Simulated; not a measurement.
# CoW2B2, a composed functional: a self-consistent calculation at fixed positions

Program: an electronic-structure code (development build), plane waves with its own PAW datasets. The cell is strained, with displaced atoms. It was generated, and needn't be a real material.

## Input

Lengths are in Å, energies in eV and positions fractional. Keys for the starting density, mixing and convergence are left out.

```yaml
crystal:
  lattice:
    - [0.001843, 0.005511, 3.11825]
    - [3.463782, -2.236065, 1.557219]
    - [3.459254, 2.231902, -1.553114]
  atoms:
    - { symbol: Co, position: [0.011431, 0.994562, 0.023994] }
    - { symbol: W, position: [0.499679, 0.709227, 0.703602] }
    - { symbol: W, position: [0.523955, 0.311255, 0.280721] }
    - { symbol: B, position: [0.825328, 0.704544, 0.338879] }
    - { symbol: B, position: [0.214835, 0.297807, 0.701137] }
kpoints:
  mp_grid: { grid: [5, 3, 3], shift: [0, 0, 0] }
magnetization:
  spin_polarized: false
scf:
  occupations: { method: gaussian, width: 0.1016 }
hamiltonian:
  pseudopotentials: { kind: paw }
  xc: { exchange: pbe, correlation: pbe, exx: { coeff: 0.095 } }
basis:
  ecutwfc: 420
```

## Result

The hybrid ran on the mesh above. Its free energy and density were then corrected to a 7×5×5 mesh, by adding the change that a PBE run showed between the two meshes.

- Free energy: -26207.2467 eV per cell, -5241.4493 eV per atom (its zero depends on the PAW datasets)
- Valence electrons: 51
- k-points at the start of the run: 23
- Spin: not polarised

Electrons near each atom are the smooth valence density's integral over a sphere (radii in Å: Co 1.39, W 1.40, B 1.15). The spheres may overlap, only waves up to 11 Å⁻¹ are summed, and the values aren't ionic charges.

| Atom | Electrons |
|---|---|
| Co 1 | 18.00 |
| W 2 | 13.03 |
| W 3 | 12.97 |
| B 4 | 3.61 |
| B 5 | 3.47 |

Long-wave Fourier components of the smooth valence density, as its integral over the cell times exp(-iG·r), in electrons:

| h k l | d, Å | Re | Im |
|---|---|---|---|
| 0 1 0 | 3.759 | 7.13 | 0.88 |
| 0 0 1 | 3.755 | 7.89 | -2.13 |
| 0 1 1 | 3.462 | 2.39 | -1.84 |
| 1 1 0 | 2.844 | 15.0 | -0.85 |
| 1 0 -1 | 2.842 | 11.9 | 0.70 |
| 1 0 0 | 2.562 | 0.41 | -0.03 |
| 1 1 -1 | 2.554 | 0.76 | 3.52 |
| 0 1 -1 | 2.237 | 18.7 | 0.70 |
| 1 1 1 | 2.060 | 16.7 | -2.56 |
| 1 -1 -1 | 2.059 | 17.3 | 0.02 |
| 1 2 0 | 2.057 | 16.1 | -1.30 |
| 1 0 -2 | 2.053 | 17.5 | 1.03 |
| 0 2 1 | 2.052 | 15.9 | -1.26 |
| 0 1 2 | 2.050 | 14.6 | -2.22 |

This state isn't known to be the ground state.
